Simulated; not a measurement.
# Cr8Si4O16Cu, r2SCAN +U: a self-consistent calculation at fixed positions

Program: an electronic-structure code (development build), plane waves with its own PAW datasets. The cell is a crystal's, with a point defect. It was generated, and needn't be a real material.

## Input

Lengths are in Å, energies in eV and positions fractional. Keys for the starting density, mixing and convergence are left out.

```yaml
crystal:
  lattice:
    - [-5.790913, 5.682794, 4.863154]
    - [2.915994, -0.007879, 4.896763]
    - [2.918499, 5.715481, -0.010668]
  atoms:
    - { symbol: Cr, position: [0.241653, 0.710058, 0.007923] }
    - { symbol: Cr, position: [0.750147, 0.231228, 0.505124] }
    - { symbol: Cr, position: [0.364548, 0.170813, 0.873917] }
    - { symbol: Cr, position: [0.890564, 0.638, 0.355479] }
    - { symbol: Cr, position: [0.259317, 0.784312, 0.49199] }
    - { symbol: Cr, position: [0.764948, 0.269767, 0.008882] }
    - { symbol: Cr, position: [0.109105, 0.347038, 0.638316] }
    - { symbol: Cr, position: [0.615542, 0.852906, 0.143584] }
    - { symbol: Si, position: [0.05695, 0.182257, 0.184537] }
    - { symbol: Si, position: [0.551689, 0.680158, 0.697284] }
    - { symbol: Si, position: [0.437098, 0.295235, 0.306215] }
    - { symbol: Si, position: [0.931582, 0.823174, 0.81172] }
    - { symbol: O, position: [0.152111, 0.301409, 0.957602] }
    - { symbol: O, position: [0.645305, 0.814236, 0.424057] }
    - { symbol: O, position: [0.064162, 0.375019, 0.341139] }
    - { symbol: O, position: [0.567367, 0.901416, 0.826817] }
    - { symbol: O, position: [0.132473, 0.913994, 0.283368] }
    - { symbol: O, position: [0.624881, 0.408573, 0.768228] }
    - { symbol: O, position: [0.380698, 0.641387, 0.709334] }
    - { symbol: O, position: [0.885592, 0.166151, 0.199968] }
    - { symbol: O, position: [0.334615, 0.197823, 0.569512] }
    - { symbol: O, position: [0.83328, 0.694297, 0.064065] }
    - { symbol: O, position: [0.429759, 0.115615, 0.167061] }
    - { symbol: O, position: [0.9345, 0.608821, 0.6685] }
    - { symbol: O, position: [0.365753, 0.569487, 0.231354] }
    - { symbol: O, position: [0.848256, 0.088857, 0.747382] }
    - { symbol: O, position: [0.104489, 0.851937, 0.785838] }
    - { symbol: O, position: [0.611341, 0.352861, 0.269203] }
    - { symbol: Cu, position: [0.766706, 0.666155, 0.786166] }
kpoints:
  mp_grid: { grid: [2, 3, 3], shift: [0.0, 0.0, 0.0] }
magnetization:
  spin_polarized: false
scf:
  occupations: { method: gaussian, width: 0.0272 }
  lower_state_search: "off"
hamiltonian:
  pseudopotentials: { kind: paw }
  xc: r2scan
  hubbard:
    projectors: all-electron-ortho-atomic
    sites:
      - { species: Cr, l: d, u_eff: 3.75 }
      - { species: Cu, l: d, u_eff: 4.23 }
basis:
  ecutwfc: 500
```

## Result

- Free energy: -45321.8891 eV per cell, -1562.8238 eV per atom (its zero depends on the PAW datasets)
- Energy extrapolated to zero smearing: -45321.8862 eV per cell
- Valence electrons: 243
- k-points at the start of the run: 10
- Spin: not polarised

Electrons near each atom are the smooth valence density's integral over a sphere (radii in Å: Cr 1.40, Si 1.40, O 0.95, Cu 1.40). The spheres may overlap, only waves up to 11 Å⁻¹ are summed, and the values aren't ionic charges.

| Atom | Electrons |
|---|---|
| Cr 1 | 13.06 |
| Cr 2 | 13.19 |
| Cr 3 | 13.19 |
| Cr 4 | 13.21 |
| Cr 5 | 13.22 |
| Cr 6 | 13.67 |
| Cr 7 | 13.14 |
| Cr 8 | 13.43 |
| Si 9 | 7.39 |
| Si 10 | 6.52 |
| Si 11 | 7.21 |
| Si 12 | 7.35 |
| O 13 | 5.95 |
| O 14 | 5.81 |
| O 15 | 5.87 |
| O 16 | 5.80 |
| O 17 | 5.85 |
| O 18 | 5.86 |
| O 19 | 5.89 |
| O 20 | 5.96 |
| O 21 | 5.82 |
| O 22 | 5.88 |
| O 23 | 5.96 |
| O 24 | 6.09 |
| O 25 | 5.86 |
| O 26 | 5.91 |
| O 27 | 5.86 |
| O 28 | 5.85 |
| Cu 29 | 20.48 |

Eigenvalues of the Hubbard occupation matrices (for one spin):

- Cr 1 3d: 0.05 0.10 0.16 0.96 0.99
- Cr 2 3d: 0.06 0.13 0.17 0.94 0.99
- Cr 3 3d: 0.05 0.10 0.16 0.95 0.99
- Cr 4 3d: 0.06 0.14 0.20 0.94 0.99
- Cr 5 3d: 0.06 0.08 0.17 0.95 0.99
- Cr 6 3d: 0.08 0.11 0.19 0.94 0.99
- Cr 7 3d: 0.05 0.10 0.16 0.96 0.99
- Cr 8 3d: 0.06 0.09 0.18 0.94 0.99
- Cu 29 3d: 0.93 0.97 0.98 0.99 0.99

Long-wave Fourier components of the smooth valence density, as its integral over the cell times exp(-iG·r), in electrons:

| h k l | d, Å | Re | Im |
|---|---|---|---|
| 1 0 0 | 9.120 | 4.26 | 17.2 |
| 0 0 1 | 6.071 | 5.99 | 13.8 |
| 1 0 1 | 5.709 | -13.4 | 7.75 |
| 0 1 0 | 5.532 | -10.8 | 10.3 |
| 1 1 0 | 4.891 | -15.8 | -7.86 |
| 0 1 1 | 4.586 | 7.51 | -7.04 |
| 1 -1 0 | 4.583 | -14.5 | -7.14 |
| 1 0 -1 | 4.582 | -13.2 | 1.92 |
| 2 0 0 | 4.560 | -44.9 | 5.33 |
| 1 1 1 | 4.555 | 0.61 | -11.1 |
| 2 0 1 | 4.143 | -10.6 | -14.1 |
| 1 -1 -1 | 3.754 | -2.00 | -15.8 |
| 0 1 -1 | 3.725 | 10.9 | 8.37 |
| 2 1 1 | 3.704 | 15.0 | -0.91 |

This state isn't known to be the ground state.
